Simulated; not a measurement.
# Mg7Fe8, a composed functional: a self-consistent calculation at fixed positions

Program: an electronic-structure code (development build), plane waves with its own PAW datasets. The system is an isolated atom, molecule or cluster in a periodic box.

## Input

Lengths are in Å, energies in eV and positions fractional. Keys for the starting density, mixing and convergence are left out.

```yaml
crystal:
  lattice:
    - [19.175239, 0.0, 0.0]
    - [0.0, 19.175239, 0.0]
    - [0.0, 0.0, 19.175239]
  atoms:
    - { symbol: Mg, position: [0.5, 0.5, 0.5] }
    - { symbol: Fe, position: [0.600797214, 0.5, 0.596659686] }
    - { symbol: Fe, position: [0.5, 0.399202786, 0.403340314] }
    - { symbol: Mg, position: [0.399202786, 0.600797214, 0.5] }
    - { symbol: Mg, position: [0.600797214, 0.600797214, 0.5] }
    - { symbol: Mg, position: [0.399202786, 0.399202786, 0.5] }
    - { symbol: Fe, position: [0.399202786, 0.5, 0.596659686] }
    - { symbol: Fe, position: [0.600797214, 0.5, 0.403340314] }
    - { symbol: Fe, position: [0.5, 0.399202786, 0.596659686] }
    - { symbol: Mg, position: [0.600797214, 0.399202786, 0.5] }
    - { symbol: Fe, position: [0.5, 0.600797214, 0.403340314] }
    - { symbol: Mg, position: [0.298405572, 0.5, 0.5] }
    - { symbol: Mg, position: [0.5, 0.5, 0.693319372] }
    - { symbol: Fe, position: [0.399202786, 0.5, 0.403340314] }
    - { symbol: Fe, position: [0.5, 0.600797214, 0.596659686] }
kpoints:
  mp_grid: { grid: [1, 1, 1], shift: [0.0, 0.0, 0.0] }
magnetization:
  spin_polarized: false
scf:
  occupations: { method: fermi_dirac }
  lower_state_search: "off"
hamiltonian:
  pseudopotentials: { kind: paw }
  xc: { exchange: { rpw86: 0.69, b88: 0.31 }, correlation: lyp }
basis:
  ecutwfc: 420
```

## Result

- Free energy: -49506.2376 eV per cell, -3300.4158 eV per atom (its zero depends on the PAW datasets)
- Energy extrapolated to zero smearing: -49505.1879 eV per cell
- Valence electrons: 198
- k-points at the start of the run: 1
- Spin: not polarised

Electrons near each atom are the smooth valence density's integral over a sphere (radii in Å: Mg 1.40, Fe 1.40). The spheres may overlap, only waves up to 11 Å⁻¹ are summed, and the values aren't ionic charges.

| Atom | Electrons |
|---|---|
| Mg 1 | 9.37 |
| Fe 2 | 15.27 |
| Fe 3 | 15.19 |
| Mg 4 | 9.05 |
| Mg 5 | 8.99 |
| Mg 6 | 9.05 |
| Fe 7 | 15.35 |
| Fe 8 | 15.19 |
| Fe 9 | 15.27 |
| Mg 10 | 8.99 |
| Fe 11 | 15.19 |
| Mg 12 | 8.94 |
| Mg 13 | 8.92 |
| Fe 14 | 15.27 |
| Fe 15 | 15.27 |

Long-wave Fourier components of the smooth valence density, as its integral over the cell times exp(-iG·r), in electrons:

| h k l | d, Å | Re | Im |
|---|---|---|---|
| 0 0 1 | 19.175 | -167 | 9.22 |
| 0 1 0 | 19.175 | -176 | 0.00 |
| 1 0 0 | 19.175 | -169 | -9.42 |
| 0 1 1 | 13.559 | 147 | -9.09 |
| 0 1 -1 | 13.559 | 147 | 9.09 |
| 1 0 1 | 13.559 | 141 | 0.19 |
| 1 0 -1 | 13.559 | 141 | 18.4 |
| 1 1 0 | 13.559 | 149 | 9.30 |
| 1 -1 0 | 13.559 | 149 | 9.30 |
| 1 1 1 | 11.071 | -123 | -0.20 |
| 1 1 -1 | 11.071 | -123 | -18.1 |
| 1 -1 1 | 11.071 | -123 | -0.20 |
| 1 -1 -1 | 11.071 | -123 | -18.1 |
| 0 0 2 | 9.588 | 92.7 | -6.35 |

This state isn't known to be the ground state.
